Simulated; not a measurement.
# Li4Zn2Sn2Se8, a composed functional: a self-consistent calculation at fixed positions

Program: an electronic-structure code (development build), plane waves with its own PAW datasets. The cell matches entry 7035178 of the Crystallography Open Database, at 1.030 times its volume per atom.

## Input

Lengths are in Å, energies in eV and positions fractional. Keys for the starting density, mixing and convergence are left out.

```yaml
crystal:
  lattice:
    - [6.751479, 0.0, 0.0]
    - [0.0, 7.100425, 0.0]
    - [-0.007332, 0.0, 8.406424]
  atoms:
    - { symbol: Li, position: [0.375, 0.159, 0.358] }
    - { symbol: Li, position: [0.875, 0.841, 0.858] }
    - { symbol: Li, position: [0.371, 0.6693, 0.092] }
    - { symbol: Li, position: [0.871, 0.3307, 0.592] }
    - { symbol: Zn, position: [0.36664, 0.67509, 0.61002] }
    - { symbol: Zn, position: [0.86664, 0.32491, 0.11002] }
    - { symbol: Sn, position: [0.86643, 0.82667, 0.35889] }
    - { symbol: Sn, position: [0.36643, 0.17333, 0.85889] }
    - { symbol: Se, position: [0.48956, 0.8181, 0.36109] }
    - { symbol: Se, position: [0.98956, 0.1819, 0.86109] }
    - { symbol: Se, position: [0.48933, 0.343, 0.61073] }
    - { symbol: Se, position: [0.98933, 0.657, 0.11073] }
    - { symbol: Se, position: [0.48955, 0.83501, 0.8544] }
    - { symbol: Se, position: [0.98955, 0.16499, 0.3544] }
    - { symbol: Se, position: [0.997, 0.67102, 0.60871] }
    - { symbol: Se, position: [0.497, 0.32898, 0.10871] }
kpoints:
  mp_grid: { grid: [3, 3, 2], shift: [0.5, 0.0, 0.0] }
magnetization:
  spin_polarized: false
scf:
  occupations: { method: methfessel_paxton, width: 0.1722 }
  lower_state_search: "off"
hamiltonian:
  pseudopotentials: { kind: paw }
  xc: { exchange: { b88: 0.29, slater: 0.71 }, correlation: lyp }
basis:
  ecutwfc: 420
```

## Result

- Free energy: -62148.0513 eV per cell, -3884.2532 eV per atom (its zero depends on the PAW datasets)
- Energy extrapolated to zero smearing: -62148.0513 eV per cell
- Valence electrons: 192
- k-points at the start of the run: 8
- Spin: not polarised

Electrons near each atom are the smooth valence density's integral over a sphere (radii in Å: Li 1.40, Zn 1.40, Sn 1.40, Se 1.40). The spheres may overlap, only waves up to 11 Å⁻¹ are summed, and the values aren't ionic charges.

| Atom | Electrons |
|---|---|
| Li 1 | 2.77 |
| Li 2 | 2.77 |
| Li 3 | 2.81 |
| Li 4 | 2.81 |
| Zn 5 | 11.30 |
| Zn 6 | 11.30 |
| Sn 7 | 12.34 |
| Sn 8 | 12.34 |
| Se 9 | 15.06 |
| Se 10 | 15.06 |
| Se 11 | 15.05 |
| Se 12 | 15.05 |
| Se 13 | 15.07 |
| Se 14 | 15.07 |
| Se 15 | 15.06 |
| Se 16 | 15.06 |

Long-wave Fourier components of the smooth valence density, as the integral over the cell of the density times exp(-iG·r), in electrons:

| h k l | d, Å | Re | Im |
|---|---|---|---|
| 0 1 0 | 7.100 | -1.37 | 0.00 |
| 0 1 1 | 5.424 | 2.69 | -23.9 |
| 0 1 -1 | 5.424 | -2.69 | -23.9 |
| 1 0 -1 | 5.266 | -17.9 | 18.7 |
| 1 0 1 | 5.262 | 20.4 | -15.4 |
| 1 1 0 | 4.893 | 0.49 | -0.83 |
| 1 -1 0 | 4.893 | -0.49 | 0.83 |
| 1 1 -1 | 4.230 | -9.22 | -6.41 |
| 1 -1 -1 | 4.230 | -9.22 | -6.41 |
| 1 1 1 | 4.228 | -8.20 | -9.28 |
| 1 -1 1 | 4.228 | -8.20 | -9.28 |
| 0 0 2 | 4.203 | -0.83 | 0.56 |
| 0 1 2 | 3.617 | -14.2 | 67.0 |
| 0 1 -2 | 3.617 | -14.2 | -67.0 |

This state isn't known to be the ground state.
